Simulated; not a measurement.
# Ba2Cd2Sb2F2, PBE: a self-consistent calculation at fixed positions

Program: an electronic-structure code (development build), plane waves with its own PAW datasets. The cell matches entry 7026685 of the Crystallography Open Database, at 0.975 times its volume per atom.

## Input

Lengths are in Å, energies in eV and positions fractional. Keys for the starting density, mixing and convergence are left out.

```yaml
crystal:
  lattice:
    - [4.540804, 0.0, 0.0]
    - [0.0, 4.540804, 0.0]
    - [0.0, 0.0, 9.658331]
  atoms:
    - { symbol: Ba, position: [0.25, 0.25, 0.35865] }
    - { symbol: Ba, position: [0.75, 0.75, 0.64135] }
    - { symbol: Cd, position: [0.25, 0.75, 0.0] }
    - { symbol: Cd, position: [0.75, 0.25, 0.0] }
    - { symbol: Sb, position: [0.25, 0.25, 0.81486] }
    - { symbol: Sb, position: [0.75, 0.75, 0.18514] }
    - { symbol: F, position: [0.25, 0.75, 0.5] }
    - { symbol: F, position: [0.75, 0.25, 0.5] }
kpoints:
  mp_grid: { grid: [4, 4, 2], shift: [0.5, 0.5, 0.0] }
magnetization:
  spin_polarized: false
scf:
  occupations: { method: fermi_dirac }
  lower_state_search: "off"
hamiltonian:
  pseudopotentials: { kind: paw }
  xc: pbe
basis:
  ecutwfc: 420
```

## Result

- Free energy: -43002.6498 eV per cell, -5375.3312 eV per atom (its zero depends on the PAW datasets)
- Energy extrapolated to zero smearing: -43002.6498 eV per cell
- Valence electrons: 104
- k-points at the start of the run: 6
- Spin: not polarised

Electrons near each atom are the smooth valence density's integral over a sphere (radii in Å: Ba 1.40, Cd 1.40, Sb 1.40, F 0.96). The spheres may overlap, only waves up to 11 Å⁻¹ are summed, and the values aren't ionic charges.

| Atom | Electrons |
|---|---|
| Ba 1 | 7.37 |
| Ba 2 | 7.37 |
| Cd 3 | 18.77 |
| Cd 4 | 18.77 |
| Sb 5 | 13.22 |
| Sb 6 | 13.22 |
| F 7 | 6.70 |
| F 8 | 6.70 |

Long-wave Fourier components of the smooth valence density, as its integral over the cell times exp(-iG·r), in electrons:

| h k l | d, Å | Re | Im |
|---|---|---|---|
| 0 0 1 | 9.658 | 24.6 | 0.00 |
| 0 0 2 | 4.829 | 27.5 | 0.00 |
| 0 1 1 | 4.109 | 12.1 | 0.00 |
| 0 1 -1 | 4.109 | -12.1 | 0.00 |
| 1 0 1 | 4.109 | 12.1 | 0.00 |
| 1 0 -1 | 4.109 | -12.1 | 0.00 |
| 0 1 2 | 3.308 | 21.9 | 0.00 |
| 0 1 -2 | 3.308 | -21.9 | 0.00 |
| 1 0 2 | 3.308 | 21.9 | 0.00 |
| 1 0 -2 | 3.308 | -21.9 | 0.00 |
| 0 0 3 | 3.219 | 5.87 | 0.00 |
| 1 1 0 | 3.211 | 13.1 | 0.00 |
| 1 -1 0 | 3.211 | -13.1 | 0.00 |
| 1 1 1 | 3.047 | 13.4 | 0.00 |

This state isn't known to be the ground state.
